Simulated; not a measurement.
# NaCrSe2, r2SCANh: a self-consistent calculation at fixed positions

Program: an electronic-structure code (development build), plane waves with its own PAW datasets. The cell matches entry 9012111 of the Crystallography Open Database, at 1.042 times its volume per atom.

## Input

Lengths are in Å, energies in eV and positions fractional. Keys for the starting density, mixing and convergence are left out.

```yaml
crystal:
  lattice:
    - [1.891882, 3.27683, 0.0]
    - [-1.891882, 3.27683, 0.0]
    - [0.0, -2.184553, 6.892417]
  atoms:
    - { symbol: Na, position: [0.5, 0.5, 0.5] }
    - { symbol: Cr, position: [0.0, 0.0, 0.0], spin: 3.0 }
    - { symbol: Se, position: [0.2656, 0.2656, 0.7968] }
    - { symbol: Se, position: [0.7344, 0.7344, 0.2032] }
kpoints:
  mp_grid: { grid: [3, 3, 2], shift: [0, 0, 0] }
magnetization:
  spin_polarized: true
scf:
  occupations: { method: fermi_dirac, width: 0.0179 }
hamiltonian:
  pseudopotentials: { kind: paw }
  xc: r2scanh
basis:
  ecutwfc: 500
```

## Result

The hybrid ran on the mesh above. Its free energy and density were then corrected to a 6×6×3 mesh, by adding the change that an r2SCAN run showed between the two meshes.

- Free energy: -15830.7620 eV per cell, -3957.6905 eV per atom (its zero depends on the PAW datasets)
- Valence electrons: 55
- k-points at the start of the run: 8
- Spin: collinear
- Total spin moment of the cell: about 3.0 μB

Electrons near each atom are the smooth valence density's integral over a sphere (radii in Å: Na 1.40, Cr 1.40, Se 1.40). The spheres may overlap, only waves up to 11 Å⁻¹ are summed, and the values aren't ionic charges. The spin moments are the program's own, from other spheres that don't overlap.

| Atom | Electrons | Spin moment, μB |
|---|---|---|
| Na 1 | 8.25 | -0.01 |
| Cr 2 | 13.06 | 3.08 |
| Se 3 | 15.19 | -0.13 |
| Se 4 | 15.19 | -0.13 |

Long-wave Fourier components of the smooth valence density, as its integral over the cell times exp(-iG·r), in electrons:

| h k l | d, Å | Re | Im |
|---|---|---|---|
| 0 0 1 | 6.892 | 13.0 | 0.00 |
| 0 0 2 | 3.446 | -2.73 | 0.00 |
| 0 1 0 | 3.236 | 0.67 | 0.00 |
| 1 0 0 | 3.236 | 0.67 | 0.00 |
| 1 1 -1 | 3.236 | 0.67 | 0.00 |
| 0 1 -1 | 3.124 | -5.73 | 0.00 |
| 1 0 -1 | 3.124 | -5.73 | 0.00 |
| 1 1 0 | 3.124 | -5.73 | 0.00 |
| 0 1 1 | 2.768 | 34.3 | 0.00 |
| 1 0 1 | 2.768 | 34.3 | 0.00 |
| 1 1 -2 | 2.768 | 34.3 | 0.00 |
| 1 0 -2 | 2.568 | -7.05 | 0.00 |
| 1 1 1 | 2.568 | -7.05 | 0.00 |
| 0 1 -2 | 2.568 | -7.05 | 0.00 |

This state isn't known to be the ground state.
